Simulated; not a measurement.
# SnHgK2H4, PBE: a self-consistent calculation at fixed positions

Program: an electronic-structure code (development build), plane waves with its own PAW datasets. The cell is a known structure type with other elements put in, then strained and with its atoms displaced. It was generated, and needn't be a real material.

## Input

Lengths are in Å, energies in eV and positions fractional. Keys for the starting density, mixing and convergence are left out.

```yaml
crystal:
  lattice:
    - [-3.471865, 3.332804, 3.03331]
    - [3.598921, -3.287222, 3.127896]
    - [3.570222, 3.385579, -2.980393]
  atoms:
    - { symbol: Sn, position: [0.541662, 0.477127, 0.018517] }
    - { symbol: Hg, position: [0.020046, 0.996813, 0.980413] }
    - { symbol: K, position: [0.508893, 0.984523, 0.511144] }
    - { symbol: K, position: [0.00215, 0.504275, 0.480096] }
    - { symbol: H, position: [0.559024, 0.580037, 0.687592] }
    - { symbol: H, position: [0.437833, 0.092099, 0.99259] }
    - { symbol: H, position: [0.957946, 0.955938, 0.387818] }
    - { symbol: H, position: [0.106625, 0.454381, 0.031303] }
kpoints:
  mp_grid: { grid: [4, 4, 4], shift: [0.0, 0.5, 0.5] }
magnetization:
  spin_polarized: false
scf:
  occupations: { method: fermi_dirac }
  lower_state_search: "off"
hamiltonian:
  pseudopotentials: { kind: paw }
  xc: pbe
basis:
  ecutwfc: 420
```

## Result

- Free energy: -22973.5983 eV per cell, -2871.6998 eV per atom (its zero depends on the PAW datasets)
- Energy extrapolated to zero smearing: -22973.5683 eV per cell
- Valence electrons: 56
- k-points at the start of the run: 32
- Spin: not polarised

Electrons near each atom are the smooth valence density's integral over a sphere (radii in Å: Sn 1.40, Hg 1.40, K 1.40, H 0.66). The spheres may overlap, only waves up to 11 Å⁻¹ are summed, and the values aren't ionic charges.

| Atom | Electrons |
|---|---|
| Sn 1 | 12.15 |
| Hg 2 | 18.58 |
| K 3 | 7.86 |
| K 4 | 7.88 |
| H 5 | 0.58 |
| H 6 | 0.61 |
| H 7 | 0.56 |
| H 8 | 0.55 |

Long-wave Fourier components of the smooth valence density, as its integral over the cell times exp(-iG·r), in electrons:

| h k l | d, Å | Re | Im |
|---|---|---|---|
| 0 0 1 | 4.969 | 14.5 | 0.44 |
| 1 -1 0 | 4.832 | 13.6 | -5.65 |
| 0 1 0 | 4.766 | 5.55 | -0.41 |
| 1 0 -1 | 4.577 | 4.86 | -1.04 |
| 1 0 0 | 4.571 | 5.72 | 0.70 |
| 0 1 -1 | 4.506 | 5.41 | -6.52 |
| 1 -1 -1 | 3.581 | 32.0 | -7.89 |
| 1 -1 1 | 3.358 | 30.2 | -5.01 |
| 1 1 -1 | 3.078 | 28.1 | -2.96 |
| 0 1 1 | 2.889 | 3.53 | 0.26 |
| 1 -2 0 | 2.819 | 5.58 | 1.52 |
| 1 0 -2 | 2.788 | 3.77 | -7.29 |
| 1 0 1 | 2.784 | 4.12 | -0.25 |
| 2 -1 -1 | 2.754 | 4.14 | 1.62 |

This state isn't known to be the ground state.
